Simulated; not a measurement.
# Mg2Br4, a composed functional: a self-consistent calculation at fixed positions

Program: an electronic-structure code (development build), plane waves with its own PAW datasets. The cell is strained, with displaced atoms. It was generated, and needn't be a real material.

## Input

Lengths are in Å, energies in eV and positions fractional. Keys for the starting density, mixing and convergence are left out.

```yaml
crystal:
  lattice:
    - [5.794663, 3.354129, -0.014707]
    - [-1.926646, 3.345627, -0.001827]
    - [-0.010582, -0.009575, 6.327578]
  atoms:
    - { symbol: Mg, position: [0.9688, 0.005327, 0.988997] }
    - { symbol: Mg, position: [0.503146, 0.545316, 0.99614] }
    - { symbol: Br, position: [0.167331, 0.493485, 0.229543] }
    - { symbol: Br, position: [0.684781, 0.99874, 0.21586] }
    - { symbol: Br, position: [0.29679, 0.018727, 0.755036] }
    - { symbol: Br, position: [0.841229, 0.489961, 0.796183] }
kpoints:
  mp_grid: { grid: [3, 5, 3], shift: [0.0, 0.5, 0.0] }
magnetization:
  spin_polarized: false
scf:
  occupations: { method: fermi_dirac, width: 0.0383 }
  lower_state_search: "off"
hamiltonian:
  pseudopotentials: { kind: paw }
  xc: { exchange: rpbe, correlation: lyp }
basis:
  ecutwfc: 420
```

## Result

- Free energy: -15020.5326 eV per cell, -2503.4221 eV per atom (its zero depends on the PAW datasets)
- Energy extrapolated to zero smearing: -15020.5326 eV per cell
- Valence electrons: 48
- k-points at the start of the run: 23
- Spin: not polarised

Electrons near each atom are the smooth valence density's integral over a sphere (radii in Å: Mg 1.40, Br 1.40). The spheres may overlap, only waves up to 11 Å⁻¹ are summed, and the values aren't ionic charges.

| Atom | Electrons |
|---|---|
| Mg 1 | 9.21 |
| Mg 2 | 8.86 |
| Br 3 | 6.15 |
| Br 4 | 6.23 |
| Br 5 | 6.14 |
| Br 6 | 6.27 |

Long-wave Fourier components of the smooth valence density, as its integral over the cell times exp(-iG·r), in electrons:

| h k l | d, Å | Re | Im |
|---|---|---|---|
| 1 0 0 | 6.695 | 1.93 | 1.41 |
| 0 0 1 | 6.327 | 21.5 | 0.72 |
| 1 0 -1 | 4.609 | -0.30 | 2.27 |
| 1 0 1 | 4.589 | 1.28 | 4.12 |
| 0 1 0 | 3.861 | 0.30 | 1.05 |
| 1 1 0 | 3.348 | 7.92 | -1.12 |
| 2 0 0 | 3.348 | 5.62 | 2.11 |
| 1 -1 0 | 3.341 | 8.63 | 3.68 |
| 0 1 -1 | 3.297 | -0.73 | 1.21 |
| 0 1 1 | 3.294 | 0.21 | 2.22 |
| 0 0 2 | 3.164 | 2.77 | 1.15 |
| 2 0 -1 | 2.964 | 21.0 | 1.99 |
| 1 1 -1 | 2.963 | 2.80 | -1.72 |
| 1 -1 -1 | 2.956 | 2.79 | 2.73 |

This state isn't known to be the ground state.
